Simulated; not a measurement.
# O6B2PbTl5, PBE: a self-consistent calculation at fixed positions

Program: an electronic-structure code (development build), plane waves with its own PAW datasets. The cell is a crystal's, with a point defect. It was generated, and needn't be a real material.

## Input

Lengths are in Å, energies in eV and positions fractional. Keys for the starting density, mixing and convergence are left out.

```yaml
crystal:
  lattice:
    - [9.005607, 0.080195, -0.067404]
    - [-4.433353, 7.863552, -0.021674]
    - [-0.027434, -0.026025, 3.709946]
  atoms:
    - { symbol: O, position: [0.564505, 0.152117, 0.258993] }
    - { symbol: O, position: [0.434765, 0.581811, 0.713424] }
    - { symbol: O, position: [0.852904, 0.418567, 0.244302] }
    - { symbol: O, position: [0.440405, 0.840018, 0.762339] }
    - { symbol: O, position: [0.600311, 0.447319, 0.218395] }
    - { symbol: O, position: [0.178646, 0.604255, 0.7582] }
    - { symbol: B, position: [0.651844, 0.324708, 0.242138] }
    - { symbol: B, position: [0.336535, 0.654007, 0.739442] }
    - { symbol: Pb, position: [0.274486, 0.345185, 0.221252] }
    - { symbol: Tl, position: [0.945312, 0.280126, 0.719977] }
    - { symbol: Tl, position: [0.640561, 0.925869, 0.228662] }
    - { symbol: Tl, position: [0.72038, 0.656074, 0.726113] }
    - { symbol: Tl, position: [0.074882, 0.714399, 0.285207] }
    - { symbol: Tl, position: [0.360195, 0.061871, 0.759077] }
kpoints:
  mp_grid: { grid: [3, 3, 5], shift: [0.5, 0.5, 0.0] }
magnetization:
  spin_polarized: false
scf:
  occupations: { method: fermi_dirac }
  lower_state_search: "off"
hamiltonian:
  pseudopotentials: { kind: paw }
  xc: pbe
basis:
  ecutwfc: 420
```

## Result

- Free energy: -72844.8307 eV per cell, -5203.2022 eV per atom (its zero depends on the PAW datasets)
- Energy extrapolated to zero smearing: -72844.7835 eV per cell
- Valence electrons: 121
- k-points at the start of the run: 23
- Spin: not polarised

Electrons near each atom are the smooth valence density's integral over a sphere (radii in Å: O 0.95, B 1.15, Pb 1.40, Tl 1.40). The spheres may overlap, only waves up to 11 Å⁻¹ are summed, and the values aren't ionic charges.

| Atom | Electrons |
|---|---|
| O 1 | 5.82 |
| O 2 | 5.85 |
| O 3 | 5.63 |
| O 4 | 5.75 |
| O 5 | 5.78 |
| O 6 | 5.92 |
| B 7 | 4.64 |
| B 8 | 5.71 |
| Pb 9 | 11.84 |
| Tl 10 | 11.20 |
| Tl 11 | 11.24 |
| Tl 12 | 11.24 |
| Tl 13 | 11.21 |
| Tl 14 | 11.23 |

Long-wave Fourier components of the smooth valence density, as its integral over the cell times exp(-iG·r), in electrons:

| h k l | d, Å | Re | Im |
|---|---|---|---|
| 0 1 0 | 7.902 | -13.4 | 1.78 |
| 1 0 0 | 7.883 | -15.0 | -1.61 |
| 1 -1 0 | 7.765 | -12.9 | 2.72 |
| 1 1 0 | 4.582 | -15.3 | -2.34 |
| 1 -2 0 | 4.513 | -14.4 | 0.95 |
| 2 -1 0 | 4.502 | -10.3 | 2.08 |
| 0 2 0 | 3.951 | -6.29 | -1.13 |
| 2 0 0 | 3.942 | -2.31 | -2.24 |
| 2 -2 0 | 3.882 | -3.91 | 2.62 |
| 0 0 1 | 3.709 | -1.11 | -0.30 |
| 1 0 -1 | 3.382 | -12.8 | -0.02 |
| 0 1 -1 | 3.376 | 13.0 | -3.73 |
| 1 -1 -1 | 3.355 | 11.8 | -0.31 |
| 0 1 1 | 3.340 | -9.90 | -1.30 |

This state isn't known to be the ground state.
